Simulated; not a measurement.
# O2SeNd2, PBE0: a self-consistent calculation at fixed positions

Program: an electronic-structure code (development build), plane waves with its own PAW datasets. The cell matches entry 2310833 of the Crystallography Open Database, at 1.019 times its volume per atom.

## Input

Lengths are in Å, energies in eV and positions fractional. Keys for the starting density, mixing and convergence are left out.

```yaml
crystal:
  lattice:
    - [2.000203, 3.464453, 0.0]
    - [-2.000203, 3.464453, 0.0]
    - [0.0, 0.0, 7.029646]
  atoms:
    - { symbol: O, position: [0.3333, 0.3334, 0.62] }
    - { symbol: O, position: [0.6667, 0.6666, 0.38] }
    - { symbol: Se, position: [0.0, 0.0, 0.0] }
    - { symbol: Nd, position: [0.3333, 0.3334, 0.29] }
    - { symbol: Nd, position: [0.6667, 0.6666, 0.71] }
kpoints:
  mp_grid: { grid: [3, 3, 2], shift: [0, 0, 0] }
magnetization:
  spin_polarized: false
scf:
  occupations: { method: fermi_dirac }
hamiltonian:
  pseudopotentials: { kind: paw }
  xc: pbe0
basis:
  ecutwfc: 420
```

## Result

The hybrid ran on the mesh above. Its free energy and density were then corrected to a 5×5×3 mesh, by adding the change that a PBE run showed between the two meshes.

- Free energy: -21273.1556 eV per cell, -4254.6311 eV per atom (its zero depends on the PAW datasets)
- Valence electrons: 56
- Spin: not polarised

Electrons near each atom are the smooth valence density's integral over a sphere (radii in Å: O 0.95, Se 1.40, Nd 1.40). The spheres may overlap, only waves up to 11 Å⁻¹ are summed, and the values aren't ionic charges.

| Atom | Electrons |
|---|---|
| O 1 | 5.72 |
| O 2 | 5.72 |
| Se 3 | 15.16 |
| Nd 4 | 11.47 |
| Nd 5 | 11.47 |

Long-wave Fourier components of the smooth valence density, as its integral over the cell times exp(-iG·r), in electrons:

| h k l | d, Å | Re | Im |
|---|---|---|---|
| 0 0 1 | 7.030 | 0.62 | 0.00 |
| 0 0 2 | 3.515 | -0.87 | 0.00 |
| 0 1 0 | 3.465 | -0.77 | 0.01 |
| 1 1 0 | 3.465 | -0.75 | 0.01 |
| 1 0 0 | 3.465 | -0.73 | 0.00 |
| 0 1 1 | 3.108 | 10.5 | 0.00 |
| 0 1 -1 | 3.108 | 22.2 | -0.01 |
| 1 1 1 | 3.108 | 22.2 | -0.01 |
| 1 1 -1 | 3.108 | 10.5 | 0.00 |
| 1 0 1 | 3.108 | 10.5 | 0.00 |
| 1 0 -1 | 3.108 | 22.2 | 0.00 |
| 0 1 2 | 2.467 | 10.9 | -0.01 |
| 0 1 -2 | 2.467 | 16.1 | -0.02 |
| 1 0 2 | 2.467 | 10.8 | 0.00 |

A later search on this cell and these settings reached a state 146 meV per atom lower, so the state above isn't the ground state.
